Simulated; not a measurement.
# Ir2P2, PBE +U: a self-consistent calculation at fixed positions

Program: an electronic-structure code (development build), plane waves with its own PAW datasets. The cell is a known structure type with other elements put in, at an estimated volume. It was generated, and needn't be a real material.

## Input

Lengths are in Å, energies in eV and positions fractional. Keys for the starting density, mixing and convergence are left out.

```yaml
crystal:
  lattice:
    - [5.08012716, 2.54006358, 2.54006358]
    - [2.54006358, 5.08012716, 2.54006358]
    - [2.54006358, 2.54006358, 5.08012716]
  atoms:
    - { symbol: Ir, position: [0.0, 0.0, 0.0], spin: 4.0 }
    - { symbol: Ir, position: [0.5, 0.5, 0.5], spin: 4.0 }
    - { symbol: P, position: [0.25, 0.25, 0.25] }
    - { symbol: P, position: [0.75, 0.75, 0.75] }
kpoints:
  mp_grid: { grid: [6, 6, 6], shift: [0.5, 0.5, 0.5] }
magnetization:
  spin_polarized: true
scf:
  occupations: { method: fermi_dirac }
hamiltonian:
  pseudopotentials: { kind: paw }
  xc: pbe
  hubbard:
    projectors: all-electron-ortho-atomic
    sites: [{ species: Ir, l: d, u_eff: 1.85 }]
basis:
  ecutwfc: 420
```

## Result

- Free energy: -25378.7419 eV per cell, -6344.6855 eV per atom (its zero depends on the PAW datasets)
- Energy extrapolated to zero smearing: -25378.7089 eV per cell
- Valence electrons: 44
- k-points at the start of the run: 28
- Spin: collinear, with every site's spin moment under 0.01 μB

Electrons near each atom are the smooth valence density's integral over a sphere (radii in Å: Ir 1.40, P 1.39). The spheres may overlap, only waves up to 11 Å⁻¹ are summed, and the values aren't ionic charges.

| Atom | Electrons |
|---|---|
| Ir 1 | 15.99 |
| Ir 2 | 15.99 |
| P 3 | 4.65 |
| P 4 | 4.65 |

Long-wave Fourier components of the smooth valence density, as its integral over the cell times exp(-iG·r), in electrons:

| h k l | d, Å | Re | Im |
|---|---|---|---|
| 0 1 1 | 2.933 | 16.3 | 0.00 |
| 1 0 1 | 2.933 | 16.3 | 0.00 |
| 1 1 0 | 2.933 | 16.3 | 0.00 |
| 2 2 2 | 2.933 | 16.3 | 0.00 |
| 2 1 1 | 2.540 | 18.5 | 0.00 |
| 1 1 2 | 2.540 | 18.5 | 0.00 |
| 1 2 1 | 2.540 | 18.5 | 0.00 |
| 3 2 3 | 1.796 | 9.33 | 0.00 |
| 0 1 -1 | 1.796 | 9.33 | 0.00 |
| 1 0 -1 | 1.796 | 9.33 | 0.00 |
| 1 -1 0 | 1.796 | 9.33 | 0.00 |
| 2 3 3 | 1.796 | 9.33 | 0.00 |
| 3 3 2 | 1.796 | 9.33 | 0.00 |
| 4 3 3 | 1.532 | 6.44 | 0.00 |

This state isn't known to be the ground state.
